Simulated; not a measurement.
# F4HgIn2, a composed functional: a self-consistent calculation at fixed positions

Program: an electronic-structure code (development build), plane waves with its own PAW datasets. The cell is a known structure type with other elements put in, at an estimated volume. It was generated, and needn't be a real material.

## Input

Lengths are in Å, energies in eV and positions fractional. Keys for the starting density, mixing and convergence are left out.

```yaml
crystal:
  lattice:
    - [0.0, 5.063737, 0.0]
    - [5.063737, 0.0, 0.0]
    - [2.531869, 2.531869, -5.183215]
  atoms:
    - { symbol: F, position: [0.367, 0.407, 0.726] }
    - { symbol: F, position: [0.593, 0.093, 0.274] }
    - { symbol: F, position: [0.907, 0.867, 0.726] }
    - { symbol: F, position: [0.133, 0.633, 0.274] }
    - { symbol: Hg, position: [0.0, 0.0, 0.0] }
    - { symbol: In, position: [0.75, 0.25, 0.5] }
    - { symbol: In, position: [0.5, 0.5, 0.0] }
kpoints:
  mp_grid: { grid: [3, 3, 2], shift: [0, 0, 0] }
magnetization:
  spin_polarized: false
scf:
  occupations: { method: fermi_dirac, width: 0.0137 }
hamiltonian:
  pseudopotentials: { kind: paw }
  xc: { exchange: pbe, correlation: pbe, exx: { coeff: 0.159 } }
basis:
  ecutwfc: 420
```

## Result

The hybrid ran on the mesh above. Its free energy and density were then corrected to a 4×4×4 mesh, by adding the change that a PBE run showed between the two meshes.

- Free energy: -28244.5106 eV per cell, -4034.9301 eV per atom (its zero depends on the PAW datasets)
- Valence electrons: 74
- k-points at the start of the run: 10
- Spin: not polarised

Electrons near each atom are the smooth valence density's integral over a sphere (radii in Å: F 0.96, Hg 1.40, In 1.40). The spheres may overlap, only waves up to 11 Å⁻¹ are summed, and the values aren't ionic charges.

| Atom | Electrons |
|---|---|
| F 1 | 6.70 |
| F 2 | 6.69 |
| F 3 | 6.70 |
| F 4 | 6.69 |
| Hg 5 | 18.47 |
| In 6 | 11.28 |
| In 7 | 11.28 |

Long-wave Fourier components of the smooth valence density, as its integral over the cell times exp(-iG·r), in electrons:

| h k l | d, Å | Re | Im |
|---|---|---|---|
| 0 0 1 | 5.183 | 12.8 | 0.00 |
| 0 1 0 | 4.550 | 6.16 | -7.29 |
| 0 1 1 | 4.550 | 6.16 | 7.29 |
| 1 0 0 | 4.550 | 6.16 | 7.30 |
| 1 0 1 | 4.550 | 6.16 | -7.29 |
| 1 -1 0 | 3.581 | 13.7 | 0.00 |
| 1 1 1 | 3.581 | 13.7 | 0.00 |
| 1 1 0 | 2.946 | 27.2 | 21.2 |
| 1 1 2 | 2.946 | 27.2 | -21.2 |
| 1 -1 1 | 2.946 | 27.3 | 21.2 |
| 1 -1 -1 | 2.946 | 27.3 | -21.2 |
| 0 1 2 | 2.854 | 4.78 | -8.55 |
| 0 1 -1 | 2.854 | 4.78 | 8.55 |
| 1 0 2 | 2.854 | 4.78 | 8.55 |

This state isn't known to be the ground state.
